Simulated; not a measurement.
# Li4Se8Ga4, PBE: a self-consistent calculation at fixed positions

Program: an electronic-structure code (development build), plane waves with its own PAW datasets. The cell is strained, with displaced atoms. It was generated, and needn't be a real material.

## Input

Lengths are in Å, energies in eV and positions fractional. Keys for the starting density, mixing and convergence are left out.

```yaml
crystal:
  lattice:
    - [6.780073, 0.142745, -0.002502]
    - [0.1721, 7.888813, 0.02042]
    - [-0.002393, 0.0162, 6.409534]
  atoms:
    - { symbol: Li, position: [0.400364, 0.847383, 0.126156] }
    - { symbol: Li, position: [0.577346, 0.118948, 0.630996] }
    - { symbol: Li, position: [0.080533, 0.385375, 0.578019] }
    - { symbol: Li, position: [0.90579, 0.648213, 0.086476] }
    - { symbol: Se, position: [0.920678, 0.65887, 0.533713] }
    - { symbol: Se, position: [0.080163, 0.342379, 0.009381] }
    - { symbol: Se, position: [0.615228, 0.135339, 0.001333] }
    - { symbol: Se, position: [0.418224, 0.847962, 0.492621] }
    - { symbol: Se, position: [0.070388, 0.866407, 0.985852] }
    - { symbol: Se, position: [0.915165, 0.135224, 0.502262] }
    - { symbol: Se, position: [0.420441, 0.383521, 0.502278] }
    - { symbol: Se, position: [0.575639, 0.614261, 0.990561] }
    - { symbol: Ga, position: [0.053377, 0.870765, 0.593568] }
    - { symbol: Ga, position: [0.923812, 0.111806, 0.142334] }
    - { symbol: Ga, position: [0.409449, 0.386947, 0.120729] }
    - { symbol: Ga, position: [0.563967, 0.612858, 0.630484] }
kpoints:
  mp_grid: { grid: [3, 3, 3], shift: [0.5, 0.5, 0.0] }
magnetization:
  spin_polarized: false
scf:
  occupations: { method: fermi_dirac }
  lower_state_search: "off"
hamiltonian:
  pseudopotentials: { kind: paw }
  xc: pbe
basis:
  ecutwfc: 420
```

## Result

- Free energy: -59714.5422 eV per cell, -3732.1589 eV per atom (its zero depends on the PAW datasets)
- Energy extrapolated to zero smearing: -59714.5422 eV per cell
- Valence electrons: 192
- k-points at the start of the run: 14
- Spin: not polarised

Electrons near each atom are the smooth valence density's integral over a sphere (radii in Å: Li 1.40, Se 1.40, Ga 1.40). The spheres may overlap, only waves up to 11 Å⁻¹ are summed, and the values aren't ionic charges.

| Atom | Electrons |
|---|---|
| Li 1 | 3.05 |
| Li 2 | 2.96 |
| Li 3 | 3.02 |
| Li 4 | 3.05 |
| Se 5 | 15.52 |
| Se 6 | 15.15 |
| Se 7 | 15.19 |
| Se 8 | 15.22 |
| Se 9 | 15.22 |
| Se 10 | 15.24 |
| Se 11 | 15.23 |
| Se 12 | 15.27 |
| Ga 13 | 12.69 |
| Ga 14 | 12.45 |
| Ga 15 | 12.19 |
| Ga 16 | 12.44 |

Long-wave Fourier components of the smooth valence density, as the integral over the cell of the density times exp(-iG·r), in electrons:

| h k l | d, Å | Re | Im |
|---|---|---|---|
| 0 1 0 | 7.883 | -1.17 | 2.49 |
| 1 0 0 | 6.775 | 2.81 | 2.97 |
| 0 0 1 | 6.410 | -1.57 | 1.79 |
| 1 1 0 | 5.251 | 33.6 | 5.02 |
| 1 -1 0 | 5.033 | 29.7 | 6.59 |
| 0 1 1 | 4.986 | -20.1 | -25.3 |
| 0 1 -1 | 4.961 | 19.3 | -17.5 |
| 1 0 -1 | 4.658 | 3.50 | 2.40 |
| 1 0 1 | 4.654 | -3.71 | 1.92 |
| 1 1 1 | 4.067 | 4.18 | 2.63 |
| 1 1 -1 | 4.056 | -5.31 | 6.68 |
| 1 -1 -1 | 3.966 | -12.4 | 6.15 |
| 1 -1 1 | 3.951 | 12.7 | 7.92 |
| 0 2 0 | 3.942 | -12.8 | -0.40 |

This state isn't known to be the ground state.
